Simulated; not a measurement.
# Cl2Gd2C, BLYP: a self-consistent calculation at fixed positions

Program: an electronic-structure code (development build), plane waves with its own PAW datasets. The cell is strained, with displaced atoms. It was generated, and needn't be a real material.

## Input

Lengths are in Å, energies in eV and positions fractional. Keys for the starting density, mixing and convergence are left out.

```yaml
crystal:
  lattice:
    - [1.906259, 3.304947, 0.016684]
    - [-1.927633, 3.317287, 0.046575]
    - [-0.075135, 0.091802, 9.574597]
  atoms:
    - { symbol: Cl, position: [0.393095, 0.311289, 0.853961] }
    - { symbol: Cl, position: [0.622037, 0.738467, 0.169074] }
    - { symbol: Gd, position: [0.371506, 0.322723, 0.34945], spin: 7.0 }
    - { symbol: Gd, position: [0.580903, 0.738226, 0.643313], spin: 7.0 }
    - { symbol: C, position: [0.949374, 0.998816, 0.507984] }
kpoints:
  mp_grid: { grid: [5, 5, 2], shift: [0.5, 0.5, 0.5] }
magnetization:
  spin_polarized: true
scf:
  occupations: { method: fermi_dirac, width: 0.0757 }
hamiltonian:
  pseudopotentials: { kind: paw }
  xc: blyp
basis:
  ecutwfc: 420
```

## Result

- Free energy: -21135.0002 eV per cell, -4227.0000 eV per atom (its zero depends on the PAW datasets)
- Energy extrapolated to zero smearing: -21134.9999 eV per cell
- Valence electrons: 54
- k-points at the start of the run: 25
- Spin: collinear
- Total spin moment of the cell: about 14.0 μB

Electrons near each atom are the smooth valence density's integral over a sphere (radii in Å: Cl 1.28, Gd 1.40, C 1.06). The spheres may overlap, only waves up to 11 Å⁻¹ are summed, and the values aren't ionic charges. The spin moments are the program's own, from other spheres that don't overlap.

| Atom | Electrons | Spin moment, μB |
|---|---|---|
| Cl 1 | 6.21 | 0.00 |
| Cl 2 | 6.26 | 0.00 |
| Gd 3 | 15.73 | 6.83 |
| Gd 4 | 15.72 | 6.83 |
| C 5 | 3.65 | -0.07 |

Long-wave Fourier components of the smooth valence density, as its integral over the cell times exp(-iG·r), in electrons:

| h k l | d, Å | Re | Im |
|---|---|---|---|
| 0 0 1 | 9.572 | -16.9 | -0.74 |
| 0 0 2 | 4.786 | -8.17 | 0.02 |
| 0 1 0 | 3.327 | -4.78 | 1.45 |
| 1 1 0 | 3.311 | -9.63 | 2.08 |
| 1 0 0 | 3.309 | -21.0 | -1.49 |
| 0 0 3 | 3.191 | 10.3 | 3.47 |
| 0 1 1 | 3.165 | -10.7 | 1.12 |
| 1 1 1 | 3.147 | 11.2 | 0.92 |
| 1 0 -1 | 3.131 | 11.1 | 1.49 |
| 1 0 1 | 3.123 | -1.67 | -0.89 |
| 0 1 -1 | 3.120 | 9.88 | -3.82 |
| 1 1 -1 | 3.111 | -9.69 | -0.82 |
| 0 1 2 | 2.762 | 27.3 | -4.84 |
| 1 1 2 | 2.747 | -16.5 | 1.71 |

This state isn't known to be the ground state.
